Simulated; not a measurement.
# DyH, PBE: a self-consistent calculation at fixed positions

Program: an electronic-structure code (development build), plane waves with its own PAW datasets. The cell is a known structure type with other elements put in, then strained and with its atoms displaced. It was generated, and needn't be a real material.

## Input

Lengths are in Å, energies in eV and positions fractional. Keys for the starting density, mixing and convergence are left out.

```yaml
crystal:
  lattice:
    - [0.019437, 2.547462, 2.507112]
    - [2.589275, 0.028593, 2.497956]
    - [2.583833, 2.532864, 0.034035]
  atoms:
    - { symbol: Dy, position: [0.985237, 0.95581, 0.093528] }
    - { symbol: H, position: [0.452604, 0.47506, 0.540657] }
kpoints:
  mp_grid: { grid: [6, 6, 6], shift: [0.0, 0.5, 0.5] }
magnetization:
  spin_polarized: false
scf:
  occupations: { method: fermi_dirac }
  lower_state_search: "off"
hamiltonian:
  pseudopotentials: { kind: paw }
  xc: pbe
basis:
  ecutwfc: 420
```

## Result

- Free energy: -10618.5057 eV per cell, -5309.2528 eV per atom (its zero depends on the PAW datasets)
- Energy extrapolated to zero smearing: -10618.1483 eV per cell
- Valence electrons: 21
- k-points at the start of the run: 108
- Spin: not polarised

Electrons near each atom are the smooth valence density's integral over a sphere (radii in Å: Dy 1.40, H 0.66). The spheres may overlap, only waves up to 11 Å⁻¹ are summed, and the values aren't ionic charges.

| Atom | Electrons |
|---|---|
| Dy 1 | 17.95 |
| H 2 | 0.63 |

Long-wave Fourier components of the smooth valence density, as its integral over the cell times exp(-iG·r), in electrons:

| h k l | d, Å | Re | Im |
|---|---|---|---|
| 1 1 1 | 2.952 | 11.6 | -2.86 |
| 1 0 0 | 2.922 | 11.7 | 0.94 |
| 0 1 0 | 2.907 | 11.2 | 3.30 |
| 0 0 1 | 2.898 | 9.62 | -6.70 |
| 0 1 1 | 2.577 | 11.4 | -3.49 |
| 1 0 1 | 2.526 | 10.4 | -5.21 |
| 1 1 0 | 2.485 | 10.7 | 4.23 |
| 1 1 2 | 1.808 | 5.66 | -5.52 |
| 1 -1 0 | 1.799 | 7.80 | -1.34 |
| 1 2 1 | 1.798 | 7.89 | 0.58 |
| 2 1 1 | 1.787 | 7.74 | -0.76 |
| 1 0 -1 | 1.780 | 6.09 | 4.87 |
| 0 1 -1 | 1.756 | 5.04 | 5.69 |
| 1 2 2 | 1.555 | 4.86 | -3.00 |

This state isn't known to be the ground state.
